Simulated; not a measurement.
# S4Eu3, r2SCAN: a self-consistent calculation at fixed positions

Program: an electronic-structure code (development build), plane waves with its own PAW datasets. The system is an isolated atom, molecule or cluster in a periodic box.

## Input

Lengths are in Å, energies in eV and positions fractional. Keys for the starting density, mixing and convergence are left out.

```yaml
crystal:
  lattice:
    - [14.222768, 0.0, 0.0]
    - [0.0, 14.222768, 0.0]
    - [0.0, 0.0, 14.222768]
  atoms:
    - { symbol: S, position: [0.5, 0.5, 0.5] }
    - { symbol: Eu, position: [0.362180828, 0.420430035, 0.399179209] }
    - { symbol: Eu, position: [0.5, 0.65913993, 0.399179209] }
    - { symbol: Eu, position: [0.637819172, 0.420430035, 0.399179209] }
    - { symbol: S, position: [0.637819172, 0.579569965, 0.298358418] }
    - { symbol: S, position: [0.637819172, 0.261290105, 0.5] }
    - { symbol: S, position: [0.5, 0.34086007, 0.298358418] }
kpoints:
  mp_grid: { grid: [1, 1, 1], shift: [0.0, 0.0, 0.0] }
magnetization:
  spin_polarized: false
scf:
  occupations: { method: gaussian, width: 0.0264 }
hamiltonian:
  pseudopotentials: { kind: paw }
  xc: r2scan
total_charge: -1
basis:
  ecutwfc: 500
```

## Result

- Free energy: -29948.0439 eV per cell, -4278.2920 eV per atom (its zero depends on the PAW datasets)
- Energy extrapolated to zero smearing: -29948.0437 eV per cell
- Valence electrons: 76
- k-points at the start of the run: 1
- Spin: not polarised

Electrons near each atom are the smooth valence density's integral over a sphere (radii in Å: S 1.32, Eu 1.40). The spheres may overlap, only waves up to 11 Å⁻¹ are summed, and the values aren't ionic charges.

| Atom | Electrons |
|---|---|
| S 1 | 5.39 |
| Eu 2 | 14.75 |
| Eu 3 | 14.76 |
| Eu 4 | 14.74 |
| S 5 | 5.29 |
| S 6 | 5.12 |
| S 7 | 5.26 |

Long-wave Fourier components of the smooth valence density, as its integral over the cell times exp(-iG·r), in electrons:

| h k l | d, Å | Re | Im |
|---|---|---|---|
| 0 0 1 | 14.223 | -55.1 | -40.5 |
| 0 1 0 | 14.223 | -52.5 | -10.4 |
| 1 0 0 | 14.223 | -57.6 | 9.56 |
| 0 1 1 | 10.057 | 34.7 | 37.5 |
| 0 1 -1 | 10.057 | 40.7 | -21.2 |
| 1 0 1 | 10.057 | 45.9 | 24.7 |
| 1 0 -1 | 10.057 | 37.3 | -36.7 |
| 1 1 0 | 10.057 | 41.8 | -0.40 |
| 1 -1 0 | 10.057 | 36.6 | -7.98 |
| 1 1 1 | 8.211 | -35.0 | -19.8 |
| 1 1 -1 | 8.211 | -29.8 | 18.4 |
| 1 -1 1 | 8.211 | -29.0 | -19.9 |
| 1 -1 -1 | 8.211 | -19.8 | 26.7 |
| 0 0 2 | 7.111 | 15.1 | 48.3 |

This state isn't known to be the ground state.
